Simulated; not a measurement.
# Cu2Sc2, r2SCAN: a self-consistent calculation at fixed positions

Program: an electronic-structure code (development build), plane waves with its own PAW datasets. The cell is a crystal's, with a point defect. It was generated, and needn't be a real material.

## Input

Lengths are in Å, energies in eV and positions fractional. Keys for the starting density, mixing and convergence are left out.

```yaml
crystal:
  lattice:
    - [3.307499, -0.114552, -3.404074]
    - [-0.102148, 3.30305, 0.012404]
    - [3.140431, -0.089743, 3.237006]
  atoms:
    - { symbol: Cu, position: [0.016985, 0.497981, 0.527083] }
    - { symbol: Sc, position: [0.459895, 0.499113, 0.078977] }
    - { symbol: Sc, position: [0.014116, 0.034687, 0.03108] }
    - { symbol: Cu, position: [0.432699, 0.102682, 0.509367] }
kpoints:
  mp_grid: { grid: [4, 6, 4], shift: [0.0, 0.5, 0.5] }
magnetization:
  spin_polarized: false
scf:
  occupations: { method: fermi_dirac }
  lower_state_search: "off"
hamiltonian:
  pseudopotentials: { kind: paw }
  xc: r2scan
basis:
  ecutwfc: 500
```

## Result

- Free energy: -17542.6037 eV per cell, -4385.6509 eV per atom (its zero depends on the PAW datasets)
- Energy extrapolated to zero smearing: -17542.5543 eV per cell
- Valence electrons: 60
- k-points at the start of the run: 48
- Spin: not polarised

Electrons near each atom are the smooth valence density's integral over a sphere (radii in Å: Cu 1.40, Sc 1.40). The spheres may overlap, only waves up to 11 Å⁻¹ are summed, and the values aren't ionic charges.

| Atom | Electrons |
|---|---|
| Cu 1 | 18.48 |
| Sc 2 | 9.74 |
| Sc 3 | 9.66 |
| Cu 4 | 18.55 |

Long-wave Fourier components of the smooth valence density, as its integral over the cell times exp(-iG·r), in electrons:

| h k l | d, Å | Re | Im |
|---|---|---|---|
| 1 0 0 | 4.740 | 1.63 | -11.7 |
| 0 0 1 | 4.505 | -17.8 | -1.80 |
| 1 0 -1 | 3.317 | 0.13 | 2.09 |
| 0 1 0 | 3.298 | -3.24 | -10.9 |
| 1 0 1 | 3.216 | -0.52 | 9.17 |
| 1 -1 0 | 2.772 | -9.30 | -8.46 |
| 0 1 -1 | 2.714 | 2.81 | 7.35 |
| 1 1 0 | 2.647 | -16.4 | 4.03 |
| 0 1 1 | 2.612 | 3.23 | 7.03 |
| 1 -1 1 | 2.378 | 28.9 | 5.62 |
| 2 0 0 | 2.370 | 30.3 | 8.42 |
| 1 -1 -1 | 2.345 | 26.5 | 17.0 |
| 1 1 -1 | 2.333 | 33.6 | 1.66 |
| 0 0 2 | 2.253 | 30.9 | -11.4 |

This state isn't known to be the ground state.
